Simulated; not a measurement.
# SmCu2Ga6, PBE: a self-consistent calculation at fixed positions

Program: an electronic-structure code (development build), plane waves with its own PAW datasets. The cell is a crystal's, with a point defect. It was generated, and needn't be a real material.

## Input

Lengths are in Å, energies in eV and positions fractional. Keys for the starting density, mixing and convergence are left out.

```yaml
crystal:
  lattice:
    - [-0.006446, 8.237809, -0.004991]
    - [4.136398, -0.003223, -0.00484]
    - [2.072753, 2.061019, -5.256455]
  atoms:
    - { symbol: Sm, position: [0.067768, 0.088287, 0.74994] }
    - { symbol: Cu, position: [0.268675, 0.532963, 0.965203] }
    - { symbol: Cu, position: [0.735507, 0.590185, 0.94642] }
    - { symbol: Ga, position: [0.452488, 0.357528, 0.197078] }
    - { symbol: Ga, position: [0.954414, 0.4032, 0.188972] }
    - { symbol: Ga, position: [0.224013, 0.882698, 0.203883] }
    - { symbol: Ga, position: [0.733352, 0.885454, 0.193355] }
    - { symbol: Ga, position: [0.395368, 0.793045, 0.546747] }
    - { symbol: Ga, position: [0.897727, 0.738672, 0.482381] }
kpoints:
  mp_grid: { grid: [3, 5, 4], shift: [0.5, 0.5, 0.0] }
magnetization:
  spin_polarized: false
scf:
  occupations: { method: fermi_dirac }
  lower_state_search: "off"
hamiltonian:
  pseudopotentials: { kind: paw }
  xc: pbe
basis:
  ecutwfc: 420
```

## Result

- Free energy: -44188.9407 eV per cell, -4909.8823 eV per atom (its zero depends on the PAW datasets)
- Energy extrapolated to zero smearing: -44188.5208 eV per cell
- Valence electrons: 132
- k-points at the start of the run: 31
- Spin: not polarised

Electrons near each atom are the smooth valence density's integral over a sphere (radii in Å: Sm 1.40, Cu 1.40, Ga 1.40). The spheres may overlap, only waves up to 11 Å⁻¹ are summed, and the values aren't ionic charges.

| Atom | Electrons |
|---|---|
| Sm 1 | 13.72 |
| Cu 2 | 18.92 |
| Cu 3 | 18.73 |
| Ga 4 | 12.18 |
| Ga 5 | 12.19 |
| Ga 6 | 12.14 |
| Ga 7 | 12.19 |
| Ga 8 | 12.10 |
| Ga 9 | 12.24 |

Long-wave Fourier components of the smooth valence density, as its integral over the cell times exp(-iG·r), in electrons:

| h k l | d, Å | Re | Im |
|---|---|---|---|
| 1 0 0 | 7.666 | 10.0 | -6.00 |
| 1 0 1 | 5.339 | 2.46 | 6.67 |
| 0 0 1 | 5.253 | 26.2 | -18.4 |
| 0 1 1 | 3.852 | -30.1 | -7.24 |
| 0 1 0 | 3.846 | -17.6 | 26.2 |
| 2 0 1 | 3.836 | -23.8 | -14.5 |
| 2 0 0 | 3.833 | -21.5 | 18.4 |
| 1 0 -1 | 3.741 | -7.63 | -4.75 |
| 1 -1 0 | 3.642 | 14.8 | -0.66 |
| 1 1 1 | 3.640 | 14.8 | 11.3 |
| 1 -1 -1 | 3.273 | 14.9 | -4.17 |
| 1 1 0 | 3.264 | -1.49 | -6.37 |
| 2 -1 0 | 2.921 | 16.7 | 14.9 |
| 2 1 1 | 2.916 | 16.7 | -7.72 |

This state isn't known to be the ground state.
